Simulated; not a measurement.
# Cl4Tl4Hg6, r2SCAN: a self-consistent calculation at fixed positions

Program: an electronic-structure code (development build), plane waves with its own PAW datasets. The cell is a known structure type with other elements put in, then strained and with its atoms displaced. It was generated, and needn't be a real material.

## Input

Lengths are in Å, energies in eV and positions fractional. Keys for the starting density, mixing and convergence are left out.

```yaml
crystal:
  lattice:
    - [-4.480114, 4.559431, 4.53108]
    - [4.474226, -4.555578, 4.521338]
    - [4.485333, 4.560797, -4.527226]
  atoms:
    - { symbol: Cl, position: [0.019615, 0.048595, 0.082967] }
    - { symbol: Cl, position: [0.461676, 0.960965, 0.417961] }
    - { symbol: Cl, position: [0.484756, 0.520363, 0.990598] }
    - { symbol: Cl, position: [0.041097, 0.47418, 0.544156] }
    - { symbol: Tl, position: [0.626492, 0.57941, 0.637225] }
    - { symbol: Tl, position: [0.478334, 0.971901, 0.950489] }
    - { symbol: Tl, position: [0.961646, 0.513489, 0.95624] }
    - { symbol: Tl, position: [0.026561, 0.967586, 0.497989] }
    - { symbol: Hg, position: [0.274382, 0.53769, 0.331354] }
    - { symbol: Hg, position: [0.756371, 0.945721, 0.192245] }
    - { symbol: Hg, position: [0.355084, 0.298132, 0.59348] }
    - { symbol: Hg, position: [0.220251, 0.758065, 0.93832] }
    - { symbol: Hg, position: [0.528304, 0.297437, 0.219008] }
    - { symbol: Hg, position: [0.950887, 0.203844, 0.774397] }
kpoints:
  mp_grid: { grid: [3, 3, 3], shift: [0.0, 0.5, 0.0] }
magnetization:
  spin_polarized: false
scf:
  occupations: { method: gaussian, width: 0.0306 }
  lower_state_search: "off"
hamiltonian:
  pseudopotentials: { kind: paw }
  xc: r2scan
basis:
  ecutwfc: 500
```

## Result

- Free energy: -133127.8560 eV per cell, -9509.1326 eV per atom (its zero depends on the PAW datasets)
- Energy extrapolated to zero smearing: -133127.8560 eV per cell
- Valence electrons: 200
- k-points at the start of the run: 14
- Spin: not polarised

Electrons near each atom are the smooth valence density's integral over a sphere (radii in Å: Cl 1.28, Tl 1.40, Hg 1.40). The spheres may overlap, only waves up to 11 Å⁻¹ are summed, and the values aren't ionic charges.

| Atom | Electrons |
|---|---|
| Cl 1 | 6.24 |
| Cl 2 | 6.18 |
| Cl 3 | 6.24 |
| Cl 4 | 6.22 |
| Tl 5 | 11.49 |
| Tl 6 | 12.08 |
| Tl 7 | 11.69 |
| Tl 8 | 11.42 |
| Hg 9 | 18.56 |
| Hg 10 | 18.84 |
| Hg 11 | 18.90 |
| Hg 12 | 19.32 |
| Hg 13 | 18.68 |
| Hg 14 | 18.83 |

Long-wave Fourier components of the smooth valence density, as its integral over the cell times exp(-iG·r), in electrons:

| h k l | d, Å | Re | Im |
|---|---|---|---|
| 1 0 0 | 6.428 | -7.38 | -20.0 |
| 0 1 -1 | 6.422 | 7.06 | 28.7 |
| 0 0 1 | 6.395 | 8.45 | -5.03 |
| 1 -1 0 | 6.388 | 5.88 | 18.7 |
| 1 0 -1 | 6.372 | -0.82 | -14.4 |
| 0 1 0 | 6.364 | -4.32 | -13.4 |
| 1 -1 1 | 4.560 | -34.0 | -3.11 |
| 1 1 -1 | 4.526 | -41.8 | -6.14 |
| 1 -1 -1 | 4.480 | -40.9 | 4.21 |
| 1 0 1 | 3.709 | 10.9 | 30.4 |
| 0 1 -2 | 3.709 | 24.6 | 32.4 |
| 2 -1 0 | 3.708 | -15.2 | 40.9 |
| 1 -2 1 | 3.704 | -16.6 | -21.3 |
| 2 0 -1 | 3.696 | 13.0 | -22.1 |

This state isn't known to be the ground state.
